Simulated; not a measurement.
# HgF2NiSbEr, a composed functional: a self-consistent calculation at fixed positions

Program: an electronic-structure code (development build), plane waves with its own PAW datasets. The cell is a stack of two films. It was generated, and needn't be a real material.

## Input

Lengths are in Å, energies in eV and positions fractional. Keys for the starting density, mixing and convergence are left out.

```yaml
crystal:
  lattice:
    - [4.102682, -0.06038, -0.037926]
    - [2.103632, -3.649594, -0.010655]
    - [-0.065697, -0.016617, 7.288611]
  atoms:
    - { symbol: Hg, position: [0.17626, 0.182527, 0.194922] }
    - { symbol: F, position: [0.49682, 0.521794, 0.295853] }
    - { symbol: F, position: [0.846553, 0.843935, 0.0945] }
    - { symbol: Ni, position: [0.375753, 0.570956, 0.706362] }
    - { symbol: Sb, position: [0.056317, 0.243959, 0.567785] }
    - { symbol: Er, position: [0.712018, 0.914336, 0.839939] }
kpoints:
  mp_grid: { grid: [5, 5, 3], shift: [0.5, 0.5, 0.5] }
magnetization:
  spin_polarized: false
scf:
  occupations: { method: fermi_dirac }
  lower_state_search: "off"
hamiltonian:
  pseudopotentials: { kind: paw }
  xc:
    exchange: { pbe: { weight: 1.0, kappa: 1.07, mu: 0.18 } }
    correlation: pbe
basis:
  ecutwfc: 420
```

## Result

- Free energy: -39680.3341 eV per cell, -6613.3890 eV per atom (its zero depends on the PAW datasets)
- Energy extrapolated to zero smearing: -39680.0465 eV per cell
- Valence electrons: 89
- k-points at the start of the run: 38
- Spin: not polarised

Electrons near each atom are the smooth valence density's integral over a sphere (radii in Å: Hg 1.40, F 0.96, Ni 1.38, Sb 1.40, Er 1.40). The spheres may overlap, only waves up to 11 Å⁻¹ are summed, and the values aren't ionic charges.

| Atom | Electrons |
|---|---|
| Hg 1 | 18.46 |
| F 2 | 6.63 |
| F 3 | 6.77 |
| Ni 4 | 17.85 |
| Sb 5 | 13.21 |
| Er 6 | 20.52 |

Long-wave Fourier components of the smooth valence density, as its integral over the cell times exp(-iG·r), in electrons:

| h k l | d, Å | Re | Im |
|---|---|---|---|
| 0 0 1 | 7.288 | 3.70 | 11.6 |
| 0 0 2 | 3.644 | -26.9 | -12.1 |
| 0 1 0 | 3.618 | 4.22 | -2.78 |
| 1 1 0 | 3.613 | -5.81 | 0.49 |
| 1 0 0 | 3.524 | -1.09 | -6.15 |
| 1 1 -1 | 3.255 | 4.53 | 7.63 |
| 0 1 1 | 3.247 | -0.38 | 8.18 |
| 0 1 -1 | 3.234 | 32.7 | 13.2 |
| 1 1 1 | 3.220 | -30.0 | 19.8 |
| 1 0 -1 | 3.195 | 9.26 | 24.2 |
| 1 0 1 | 3.150 | -10.9 | 2.47 |
| 1 1 -2 | 2.583 | 5.23 | 0.28 |
| 0 1 2 | 2.574 | -5.05 | 3.77 |
| 0 1 -2 | 2.561 | 18.6 | -11.6 |

This state isn't known to be the ground state.
